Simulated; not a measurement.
# Mn2Rh2, a composed functional: a self-consistent calculation at fixed positions

Program: an electronic-structure code (development build), plane waves with its own PAW datasets. The cell is a known structure type with other elements put in, at an estimated volume. It was generated, and needn't be a real material.

## Input

Lengths are in Å, energies in eV and positions fractional. Keys for the starting density, mixing and convergence are left out.

```yaml
crystal:
  lattice:
    - [3.771281, 0.0, 0.0]
    - [0.0, 3.771281, 0.0]
    - [0.0, 0.0, 3.563885]
  atoms:
    - { symbol: Mn, position: [0.0, 0.5, 0.5] }
    - { symbol: Mn, position: [0.5, 0.0, 0.5] }
    - { symbol: Rh, position: [0.0, 0.0, 0.0] }
    - { symbol: Rh, position: [0.5, 0.5, 0.0] }
kpoints:
  mp_grid: { grid: [5, 5, 5], shift: [0.0, 0.0, 0.0] }
magnetization:
  spin_polarized: false
scf:
  occupations: { method: fermi_dirac }
  lower_state_search: "off"
hamiltonian:
  pseudopotentials: { kind: paw }
  xc: { exchange: { pbe: 0.12, rpbe: 0.88 }, correlation: pbe }
basis:
  ecutwfc: 420
```

## Result

- Free energy: -20624.6301 eV per cell, -5156.1575 eV per atom (its zero depends on the PAW datasets)
- Energy extrapolated to zero smearing: -20624.5021 eV per cell
- Valence electrons: 64
- k-points at the start of the run: 18
- Spin: not polarised

Electrons near each atom are the smooth valence density's integral over a sphere (radii in Å: Mn 1.40, Rh 1.40). The spheres may overlap, only waves up to 11 Å⁻¹ are summed, and the values aren't ionic charges.

| Atom | Electrons |
|---|---|
| Mn 1 | 14.85 |
| Mn 2 | 14.85 |
| Rh 3 | 16.55 |
| Rh 4 | 16.55 |

Long-wave Fourier components of the smooth valence density, as the integral over the cell of the density times exp(-iG·r), in electrons:

| h k l | d, Å | Re | Im |
|---|---|---|---|
| 0 0 1 | 3.564 | 1.34 | 0.00 |
| 1 1 0 | 2.667 | -0.03 | 0.00 |
| 1 -1 0 | 2.667 | -0.03 | 0.00 |
| 1 1 1 | 2.135 | 30.4 | 0.00 |
| 1 1 -1 | 2.135 | 30.4 | 0.00 |
| 1 -1 1 | 2.135 | 30.4 | 0.00 |
| 1 -1 -1 | 2.135 | 30.4 | 0.00 |
| 0 2 0 | 1.886 | 26.0 | 0.00 |
| 2 0 0 | 1.886 | 26.0 | 0.00 |
| 0 0 2 | 1.782 | 24.0 | 0.00 |
| 0 2 1 | 1.667 | -2.44 | 0.00 |
| 0 2 -1 | 1.667 | -2.44 | 0.00 |
| 2 0 1 | 1.667 | -2.44 | 0.00 |
| 2 0 -1 | 1.667 | -2.44 | 0.00 |

This state isn't known to be the ground state. Spin polarisation was switched off, and a magnetic state may lie much lower.
